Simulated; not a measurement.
# ErN, r2SCAN: a self-consistent calculation at fixed positions

Program: an electronic-structure code (development build), plane waves with its own PAW datasets. The cell is strained, with displaced atoms. It was generated, and needn't be a real material.

## Input

Lengths are in Å, energies in eV and positions fractional. Keys for the starting density, mixing and convergence are left out.

```yaml
crystal:
  lattice:
    - [-0.052236, 2.448202, 2.474526]
    - [2.46323, -0.033187, 2.455477]
    - [2.398687, 2.36461, 0.031356]
  atoms:
    - { symbol: Er, position: [0.981321, 0.022416, 0.995375] }
    - { symbol: "N", position: [0.55233, 0.4253, 0.585481] }
kpoints:
  mp_grid: { grid: [6, 6, 6], shift: [0.5, 0.5, 0.5] }
magnetization:
  spin_polarized: true
scf:
  occupations: { method: fermi_dirac }
hamiltonian:
  pseudopotentials: { kind: paw }
  xc: r2scan
basis:
  ecutwfc: 500
```

## Result

- Free energy: -12487.9528 eV per cell, -6243.9764 eV per atom (its zero depends on the PAW datasets)
- Energy extrapolated to zero smearing: -12487.9527 eV per cell
- Valence electrons: 27
- k-points at the start of the run: 108
- Spin: collinear
- Total spin moment of the cell: about 3.0 μB

Electrons near each atom are the smooth valence density's integral over a sphere (radii in Å: Er 1.40, N 1.02). The spheres may overlap, only waves up to 11 Å⁻¹ are summed, and the values aren't ionic charges. The spin moments are the program's own, from other spheres that don't overlap.

| Atom | Electrons | Spin moment, μB |
|---|---|---|
| Er 1 | 20.14 | 2.92 |
| N 2 | 4.94 | -0.01 |

Long-wave Fourier components of the smooth valence density, as the integral over the cell of the density times exp(-iG·r), in electrons:

| h k l | d, Å | Re | Im |
|---|---|---|---|
| 1 0 0 | 2.881 | 10.7 | 2.75 |
| 0 1 0 | 2.850 | 10.8 | -3.49 |
| 1 1 1 | 2.799 | 10.7 | 1.36 |
| 0 0 1 | 2.751 | 10.8 | 2.07 |
| 0 1 1 | 2.455 | 15.3 | -1.57 |
| 1 1 0 | 2.449 | 15.3 | 0.13 |
| 1 0 1 | 2.421 | 13.9 | -0.45 |
| 1 -1 0 | 1.766 | 9.36 | 1.04 |
| 2 1 1 | 1.740 | 9.42 | 0.01 |
| 1 2 1 | 1.739 | 9.83 | -1.03 |
| 1 0 -1 | 1.729 | 9.75 | 1.04 |
| 0 1 -1 | 1.704 | 8.75 | -0.14 |
| 1 1 2 | 1.684 | 8.77 | -0.85 |
| 1 -1 -1 | 1.499 | 5.46 | 1.74 |

This state isn't known to be the ground state. An open f shell has many self-consistent states, and a run often ends in a higher one.
